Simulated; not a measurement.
# Ba3In2Cl2O5, PBE with spin-orbit coupling: a self-consistent calculation at fixed positions

Program: an electronic-structure code (development build), plane waves with its own PAW datasets. The cell matches entry 2002522 of the Crystallography Open Database, at 1.034 times its volume per atom.

## Input

Lengths are in Å, energies in eV and positions fractional. Keys for the starting density, mixing and convergence are left out.

```yaml
crystal:
  lattice:
    - [0.0, 4.283836, 0.0]
    - [4.283836, 0.0, 0.0]
    - [2.141918, 2.141918, -12.605555]
  atoms:
    - { symbol: Ba, position: [0.5, 0.5, 0.0] }
    - { symbol: Ba, position: [0.3386, 0.3386, 0.3228] }
    - { symbol: Ba, position: [0.6614, 0.6614, 0.6772] }
    - { symbol: In, position: [0.0822, 0.0822, 0.8356] }
    - { symbol: In, position: [0.9178, 0.9178, 0.1644] }
    - { symbol: Cl, position: [0.2053, 0.2053, 0.5894] }
    - { symbol: Cl, position: [0.7947, 0.7947, 0.4106] }
    - { symbol: O, position: [0.594, 0.094, 0.812] }
    - { symbol: O, position: [0.094, 0.594, 0.812] }
    - { symbol: O, position: [0.406, 0.906, 0.188] }
    - { symbol: O, position: [0.906, 0.406, 0.188] }
    - { symbol: O, position: [0.0, 0.0, 0.0] }
kpoints:
  mp_grid: { grid: [4, 4, 2], shift: [0.0, 0.0, 0.0] }
magnetization:
  noncollinear: true
  spin_orbit: true
scf:
  occupations: { method: fermi_dirac, width: 0.0841 }
hamiltonian:
  pseudopotentials: { kind: paw_fr }
  xc: pbe
basis:
  ecutwfc: 420
```

## Result

- Free energy: -34072.6928 eV per cell, -2839.3911 eV per atom (its zero depends on the PAW datasets)
- Energy extrapolated to zero smearing: -34072.6928 eV per cell
- Valence electrons: 100
- k-points at the start of the run: 14
- Spin: spinor wavefunctions, with every site's spin moment under 0.01 μB

Electrons near each atom are the smooth valence density's integral over a sphere (radii in Å: Ba 1.40, In 1.40, Cl 1.28, O 0.95). The spheres may overlap, only waves up to 11 Å⁻¹ are summed, and the values aren't ionic charges.

| Atom | Electrons |
|---|---|
| Ba 1 | 7.31 |
| Ba 2 | 7.39 |
| Ba 3 | 7.39 |
| In 4 | 11.65 |
| In 5 | 11.65 |
| Cl 6 | 6.24 |
| Cl 7 | 6.24 |
| O 8 | 5.64 |
| O 9 | 5.64 |
| O 10 | 5.64 |
| O 11 | 5.64 |
| O 12 | 5.67 |

Long-wave Fourier components of the smooth valence density, as its integral over the cell times exp(-iG·r), in electrons:

| h k l | d, Å | Re | Im |
|---|---|---|---|
| 0 0 1 | 12.606 | 17.4 | 0.00 |
| 0 0 2 | 6.303 | -17.7 | 0.00 |
| 0 1 0 | 4.223 | 13.1 | 0.00 |
| 0 1 1 | 4.223 | 13.1 | 0.00 |
| 1 0 0 | 4.223 | 13.1 | 0.00 |
| 1 0 1 | 4.223 | 13.1 | 0.00 |
| 0 0 3 | 4.202 | -15.7 | 0.00 |
| 0 1 2 | 3.817 | 3.59 | 0.00 |
| 0 1 -1 | 3.817 | 3.59 | 0.00 |
| 1 0 2 | 3.817 | 3.59 | 0.00 |
| 1 0 -1 | 3.817 | 3.59 | 0.00 |
| 0 1 3 | 3.265 | -7.66 | 0.00 |
| 0 1 -2 | 3.265 | -7.66 | 0.00 |
| 1 0 3 | 3.265 | -7.66 | 0.00 |

This state isn't known to be the ground state.
